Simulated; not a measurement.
# Mn2Sn2Sr2Er, r2SCAN: a self-consistent calculation at fixed positions

Program: an electronic-structure code (development build), plane waves with its own PAW datasets. The cell is a crystal's, with a point defect. It was generated, and needn't be a real material.

## Input

Lengths are in Å, energies in eV and positions fractional. Keys for the starting density, mixing and convergence are left out.

```yaml
crystal:
  lattice:
    - [4.93748, 0.002765, 0.009938]
    - [0.002765, 4.970074, 0.002692]
    - [0.016516, 0.004474, 8.218312]
  atoms:
    - { symbol: Mn, position: [0.997418, 0.053453, 0.991276] }
    - { symbol: Mn, position: [0.483144, 0.499304, 0.992795] }
    - { symbol: Sn, position: [0.990783, 0.504867, 0.660749] }
    - { symbol: Sn, position: [0.535067, 0.994193, 0.324916] }
    - { symbol: Sr, position: [0.006687, 0.478794, 0.202651] }
    - { symbol: Sr, position: [0.504778, 0.092174, 0.81368] }
    - { symbol: Er, position: [0.506763, 0.534189, 0.50049] }
kpoints:
  mp_grid: { grid: [4, 4, 3], shift: [0.0, 0.5, 0.5] }
magnetization:
  spin_polarized: false
scf:
  occupations: { method: fermi_dirac }
  lower_state_search: standard
hamiltonian:
  pseudopotentials: { kind: paw }
  xc: r2scan
basis:
  ecutwfc: 500
```

## Result

- Free energy: -39082.6799 eV per cell, -5583.2400 eV per atom (its zero depends on the PAW datasets)
- Energy extrapolated to zero smearing: -39082.2588 eV per cell
- Valence electrons: 100
- k-points at the start of the run: 24
- Spin: not polarised

Electrons near each atom are the smooth valence density's integral over a sphere (radii in Å: Mn 1.40, Sn 1.40, Sr 1.40, Er 1.40). The spheres may overlap, only waves up to 11 Å⁻¹ are summed, and the values aren't ionic charges.

| Atom | Electrons |
|---|---|
| Mn 1 | 14.05 |
| Mn 2 | 14.08 |
| Sn 3 | 12.31 |
| Sn 4 | 12.28 |
| Sr 5 | 8.14 |
| Sr 6 | 8.22 |
| Er 7 | 20.21 |

Long-wave Fourier components of the smooth valence density, as its integral over the cell times exp(-iG·r), in electrons:

| h k l | d, Å | Re | Im |
|---|---|---|---|
| 0 0 1 | 8.218 | 1.19 | 0.60 |
| 0 1 0 | 4.970 | -19.8 | -4.56 |
| 1 0 0 | 4.937 | -18.0 | 2.65 |
| 0 1 1 | 4.255 | 20.0 | -17.0 |
| 0 1 -1 | 4.251 | 14.5 | -2.75 |
| 1 0 1 | 4.240 | 17.0 | 2.76 |
| 1 0 -1 | 4.225 | 14.7 | -9.21 |
| 0 0 2 | 4.109 | 21.3 | 2.33 |
| 1 1 0 | 3.505 | 9.29 | -2.35 |
| 1 -1 0 | 3.501 | 9.52 | 7.41 |
| 1 1 1 | 3.228 | 10.3 | 4.43 |
| 1 -1 1 | 3.223 | 16.7 | 2.95 |
| 1 1 -1 | 3.220 | 13.0 | -0.29 |
| 1 -1 -1 | 3.218 | 5.55 | -1.14 |

This state isn't known to be the ground state.
